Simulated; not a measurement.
# Cl7Ag2Au2, r2SCAN: a self-consistent calculation at fixed positions

Program: an electronic-structure code (development build), plane waves with its own PAW datasets. The cell is a crystal's, with a point defect. It was generated, and needn't be a real material.

## Input

Lengths are in Å, energies in eV and positions fractional. Keys for the starting density, mixing and convergence are left out.

```yaml
crystal:
  lattice:
    - [-0.110704, 4.223514, -0.077658]
    - [3.208514, -2.299001, 5.405264]
    - [10.278426, 1.942054, -5.362461]
  atoms:
    - { symbol: Cl, position: [0.31078, 0.104002, 0.165527] }
    - { symbol: Cl, position: [0.800876, 0.331786, 0.366613] }
    - { symbol: Cl, position: [0.12163, 0.616093, 0.646963] }
    - { symbol: Cl, position: [0.257442, 0.352608, 0.914434] }
    - { symbol: Cl, position: [0.319731, 0.175143, 0.587325] }
    - { symbol: Cl, position: [0.745499, 0.652802, 0.079177] }
    - { symbol: Cl, position: [0.705528, 0.832374, 0.421785] }
    - { symbol: Ag, position: [0.696677, 0.264092, 0.749232] }
    - { symbol: Ag, position: [0.27197, 0.734445, 0.249103] }
    - { symbol: Au, position: [0.983344, 0.038209, 0.990561] }
    - { symbol: Au, position: [0.531736, 0.49029, 0.51091] }
kpoints:
  mp_grid: { grid: [5, 3, 2], shift: [0.5, 0.5, 0.0] }
magnetization:
  spin_polarized: false
scf:
  occupations: { method: gaussian, width: 0.2273 }
  lower_state_search: "off"
hamiltonian:
  pseudopotentials: { kind: paw }
  xc: r2scan
basis:
  ecutwfc: 500
```

## Result

- Free energy: -49122.4431 eV per cell, -4465.6766 eV per atom (its zero depends on the PAW datasets)
- Energy extrapolated to zero smearing: -49122.3689 eV per cell
- Valence electrons: 125
- k-points at the start of the run: 16
- Spin: not polarised

Electrons near each atom are the smooth valence density's integral over a sphere (radii in Å: Cl 1.28, Ag 1.40, Au 1.40). The spheres may overlap, only waves up to 11 Å⁻¹ are summed, and the values aren't ionic charges.

| Atom | Electrons |
|---|---|
| Cl 1 | 6.10 |
| Cl 2 | 6.14 |
| Cl 3 | 6.16 |
| Cl 4 | 6.38 |
| Cl 5 | 6.42 |
| Cl 6 | 6.13 |
| Cl 7 | 6.20 |
| Ag 8 | 17.85 |
| Ag 9 | 17.76 |
| Au 10 | 17.85 |
| Au 11 | 18.01 |

Long-wave Fourier components of the smooth valence density, as its integral over the cell times exp(-iG·r), in electrons:

| h k l | d, Å | Re | Im |
|---|---|---|---|
| 0 0 1 | 11.604 | -5.00 | -2.59 |
| 0 1 0 | 6.207 | -7.56 | -9.79 |
| 0 0 2 | 5.802 | 5.82 | -5.71 |
| 0 1 1 | 5.601 | 61.2 | -8.77 |
| 0 1 -1 | 5.354 | -5.30 | 2.17 |
| 0 1 2 | 4.358 | 5.94 | -1.36 |
| 0 1 -2 | 4.128 | -3.03 | -3.76 |
| 1 -1 0 | 4.033 | 4.99 | -7.19 |
| 1 -1 1 | 3.975 | 13.4 | 7.97 |
| 1 0 0 | 3.874 | -7.02 | 0.62 |
| 0 0 3 | 3.868 | 3.55 | 4.14 |
| 1 0 1 | 3.865 | 8.32 | -5.10 |
| 1 -1 -1 | 3.664 | 1.59 | 5.32 |
| 1 -1 2 | 3.536 | 45.5 | 4.95 |

This state isn't known to be the ground state.
